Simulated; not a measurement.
# Te4K3OP8, LDA: a self-consistent calculation at fixed positions

Program: an electronic-structure code (development build), plane waves with its own PAW datasets. The cell is a crystal's, with a point defect. It was generated, and needn't be a real material.

## Input

Lengths are in Å, energies in eV and positions fractional. Keys for the starting density, mixing and convergence are left out.

```yaml
crystal:
  lattice:
    - [6.619196, -0.000664, -0.001389]
    - [-0.000626, 6.247076, -0.00089]
    - [-0.07153, -0.001345, 9.486774]
  atoms:
    - { symbol: Te, position: [0.669185, 0.229249, 0.080103] }
    - { symbol: Te, position: [0.264455, 0.741158, 0.896941] }
    - { symbol: Te, position: [0.898681, 0.228148, 0.771873] }
    - { symbol: Te, position: [0.150572, 0.738261, 0.286894] }
    - { symbol: K, position: [0.030643, 0.26754, 0.389337] }
    - { symbol: K, position: [0.959103, 0.749311, 0.602954] }
    - { symbol: K, position: [0.243889, 0.276129, 0.018388] }
    - { symbol: O, position: [0.722909, 0.744793, 0.997533] }
    - { symbol: P, position: [0.37081, 0.014551, 0.606373] }
    - { symbol: P, position: [0.57437, 0.504605, 0.441262] }
    - { symbol: P, position: [0.610454, 0.99935, 0.422405] }
    - { symbol: P, position: [0.397517, 0.470049, 0.607828] }
    - { symbol: P, position: [0.478631, 0.18992, 0.308132] }
    - { symbol: P, position: [0.537132, 0.783579, 0.712582] }
    - { symbol: P, position: [0.508605, 0.235957, 0.692265] }
    - { symbol: P, position: [0.481132, 0.711865, 0.29591] }
kpoints:
  mp_grid: { grid: [3, 3, 2], shift: [0.0, 0.5, 0.0] }
magnetization:
  spin_polarized: false
scf:
  occupations: { method: cold, width: 0.0521 }
  lower_state_search: "off"
hamiltonian:
  pseudopotentials: { kind: paw }
  xc: lda
basis:
  ecutwfc: 420
```

## Result

- Free energy: -38152.7947 eV per cell, -2384.5497 eV per atom (its zero depends on the PAW datasets)
- Energy extrapolated to zero smearing: -38152.7953 eV per cell
- Valence electrons: 137
- k-points at the start of the run: 10
- Spin: not polarised

Electrons near each atom are the smooth valence density's integral over a sphere (radii in Å: Te 1.40, K 1.40, O 0.95, P 1.39). The spheres may overlap, only waves up to 11 Å⁻¹ are summed, and the values aren't ionic charges.

| Atom | Electrons |
|---|---|
| Te 1 | 14.01 |
| Te 2 | 14.04 |
| Te 3 | 14.04 |
| Te 4 | 14.34 |
| K 5 | 7.88 |
| K 6 | 7.90 |
| K 7 | 7.93 |
| O 8 | 5.18 |
| P 9 | 5.34 |
| P 10 | 5.24 |
| P 11 | 5.17 |
| P 12 | 5.50 |
| P 13 | 5.14 |
| P 14 | 4.68 |
| P 15 | 5.65 |
| P 16 | 5.12 |

Long-wave Fourier components of the smooth valence density, as its integral over the cell times exp(-iG·r), in electrons:

| h k l | d, Å | Re | Im |
|---|---|---|---|
| 0 0 1 | 9.487 | 4.25 | 2.84 |
| 1 0 0 | 6.619 | -2.74 | -7.04 |
| 0 1 0 | 6.247 | 1.33 | -2.33 |
| 1 0 -1 | 5.448 | 0.34 | -2.82 |
| 1 0 1 | 5.409 | -9.36 | 5.62 |
| 0 1 -1 | 5.218 | -2.30 | -8.24 |
| 0 1 1 | 5.217 | 2.90 | -3.70 |
| 0 0 2 | 4.743 | -2.85 | 8.16 |
| 1 -1 0 | 4.544 | -25.3 | 3.44 |
| 1 1 0 | 4.543 | 22.9 | 6.82 |
| 1 -1 -1 | 4.106 | 2.04 | 0.17 |
| 1 1 -1 | 4.106 | -3.20 | -0.50 |
| 1 -1 1 | 4.090 | -18.7 | 6.24 |
| 1 1 1 | 4.088 | 19.8 | 3.11 |

This state isn't known to be the ground state.
